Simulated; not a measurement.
# O4Au2W2, r2SCAN with spin-orbit coupling: a self-consistent calculation at fixed positions

Program: an electronic-structure code (development build), plane waves with its own PAW datasets. The cell is a known structure type with other elements put in, at an estimated volume. It was generated, and needn't be a real material.

## Input

Lengths are in Å, energies in eV and positions fractional. Keys for the starting density, mixing and convergence are left out.

```yaml
crystal:
  lattice:
    - [2.941194, 0.0, 0.0]
    - [-1.470597, 2.54715, 0.0]
    - [0.0, 0.0, 12.595104]
  atoms:
    - { symbol: O, position: [0.3333, 0.6667, 0.075] }
    - { symbol: O, position: [0.6666, 0.3333, 0.575] }
    - { symbol: O, position: [0.3333, 0.6667, 0.425] }
    - { symbol: O, position: [0.6667, 0.3334, 0.925] }
    - { symbol: Au, position: [0.3333, 0.6667, 0.25] }
    - { symbol: Au, position: [0.6666, 0.3333, 0.75] }
    - { symbol: W, position: [0.0, 0.0, 0.0], spin: 1, spin_axis: [0.0, 0.0, 1.0] }
    - { symbol: W, position: [0.0, 0.0, 0.5], spin: 1, spin_axis: [0.0, 0.0, 1.0] }
kpoints:
  mp_grid: { grid: [7, 7, 2], shift: [0.0, 0.0, 0.5] }
magnetization:
  noncollinear: true
  spin_orbit: true
scf:
  occupations: { method: fermi_dirac }
hamiltonian:
  pseudopotentials: { kind: paw_fr }
  xc: r2scan
basis:
  ecutwfc: 500
```

## Result

- Free energy: -49291.2114 eV per cell, -6161.4014 eV per atom (its zero depends on the PAW datasets)
- Energy extrapolated to zero smearing: -49291.1558 eV per cell
- Valence electrons: 90
- k-points at the start of the run: 98
- Spin: spinor wavefunctions, with every site's spin moment under 0.01 μB

Electrons near each atom are the smooth valence density's integral over a sphere (radii in Å: O 0.95, Au 1.40, W 1.40). The spheres may overlap, only waves up to 11 Å⁻¹ are summed, and the values aren't ionic charges.

| Atom | Electrons |
|---|---|
| O 1 | 6.00 |
| O 2 | 6.00 |
| O 3 | 6.00 |
| O 4 | 6.00 |
| Au 5 | 17.86 |
| Au 6 | 17.86 |
| W 7 | 13.81 |
| W 8 | 13.81 |

Long-wave Fourier components of the smooth valence density, as its integral over the cell times exp(-iG·r), in electrons:

| h k l | d, Å | Re | Im |
|---|---|---|---|
| 0 0 2 | 6.298 | 2.84 | 0.00 |
| 0 0 4 | 3.149 | 34.4 | 0.00 |
| 0 1 0 | 2.547 | -5.72 | 0.00 |
| 1 0 0 | 2.547 | -5.73 | 0.00 |
| 1 -1 0 | 2.547 | -5.73 | -0.01 |
| 0 1 1 | 2.497 | 22.9 | 0.00 |
| 0 1 -1 | 2.497 | -22.9 | 0.00 |
| 1 0 1 | 2.497 | -22.9 | -0.01 |
| 1 0 -1 | 2.497 | 22.9 | 0.01 |
| 1 -1 1 | 2.497 | 22.9 | 0.01 |
| 1 -1 -1 | 2.497 | -22.9 | -0.01 |
| 0 1 2 | 2.361 | 15.5 | 0.00 |
| 0 1 -2 | 2.361 | 15.5 | 0.00 |
| 1 0 2 | 2.361 | 15.5 | 0.00 |

This state isn't known to be the ground state.
